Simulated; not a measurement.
# GdBiO4I, r2SCAN: a self-consistent calculation at fixed positions

Program: an electronic-structure code (development build), plane waves with its own PAW datasets. The cell is a crystal's, with a point defect. It was generated, and needn't be a real material.

## Input

Lengths are in Å, energies in eV and positions fractional. Keys for the starting density, mixing and convergence are left out.

```yaml
crystal:
  lattice:
    - [3.817623, 0.032827, 0.003943]
    - [0.032827, 3.853974, -0.002385]
    - [0.009621, -0.005818, 9.471741]
  atoms:
    - { symbol: Gd, position: [0.964216, 0.976284, 0.001701] }
    - { symbol: Bi, position: [0.512268, 0.547207, 0.748363] }
    - { symbol: O, position: [0.518323, 0.034238, 0.865652] }
    - { symbol: O, position: [0.981898, 0.51784, 0.874274] }
    - { symbol: O, position: [0.44209, 0.970792, 0.146544] }
    - { symbol: O, position: [0.038314, 0.499999, 0.137707] }
    - { symbol: I, position: [0.988893, 0.002026, 0.509719] }
kpoints:
  mp_grid: { grid: [5, 5, 2], shift: [0.0, 0.5, 0.0] }
magnetization:
  spin_polarized: false
scf:
  occupations: { method: fermi_dirac, width: 0.0582 }
  lower_state_search: standard
hamiltonian:
  pseudopotentials: { kind: paw }
  xc: r2scan
total_charge: -1
basis:
  ecutwfc: 500
```

## Result

- Free energy: -31542.1907 eV per cell, -4506.0272 eV per atom (its zero depends on the PAW datasets)
- Energy extrapolated to zero smearing: -31542.1696 eV per cell
- Valence electrons: 75
- k-points at the start of the run: 26
- Spin: not polarised

Electrons near each atom are the smooth valence density's integral over a sphere (radii in Å: Gd 1.40, Bi 1.40, O 0.95, I 1.40). The spheres may overlap, only waves up to 11 Å⁻¹ are summed, and the values aren't ionic charges.

| Atom | Electrons |
|---|---|
| Gd 1 | 16.08 |
| Bi 2 | 12.81 |
| O 3 | 5.80 |
| O 4 | 5.80 |
| O 5 | 5.43 |
| O 6 | 5.44 |
| I 7 | 15.18 |

Long-wave Fourier components of the smooth valence density, as its integral over the cell times exp(-iG·r), in electrons:

| h k l | d, Å | Re | Im |
|---|---|---|---|
| 0 0 1 | 9.472 | 16.0 | 13.8 |
| 0 0 2 | 4.736 | 13.2 | -2.04 |
| 0 1 0 | 3.853 | 15.1 | 4.94 |
| 1 0 0 | 3.817 | 14.8 | 2.50 |
| 0 1 -1 | 3.571 | 1.38 | 10.2 |
| 0 1 1 | 3.568 | -1.68 | -5.98 |
| 1 0 1 | 3.543 | -3.08 | -7.81 |
| 1 0 -1 | 3.538 | 4.56 | 9.38 |
| 0 0 3 | 3.157 | -14.5 | -4.61 |
| 0 1 -2 | 2.991 | 25.6 | 0.22 |
| 0 1 2 | 2.987 | 28.2 | -2.12 |
| 1 0 2 | 2.975 | 25.3 | 1.47 |
| 1 0 -2 | 2.969 | 32.2 | 4.40 |
| 1 1 0 | 2.735 | 8.82 | 1.68 |

This state isn't known to be the ground state.
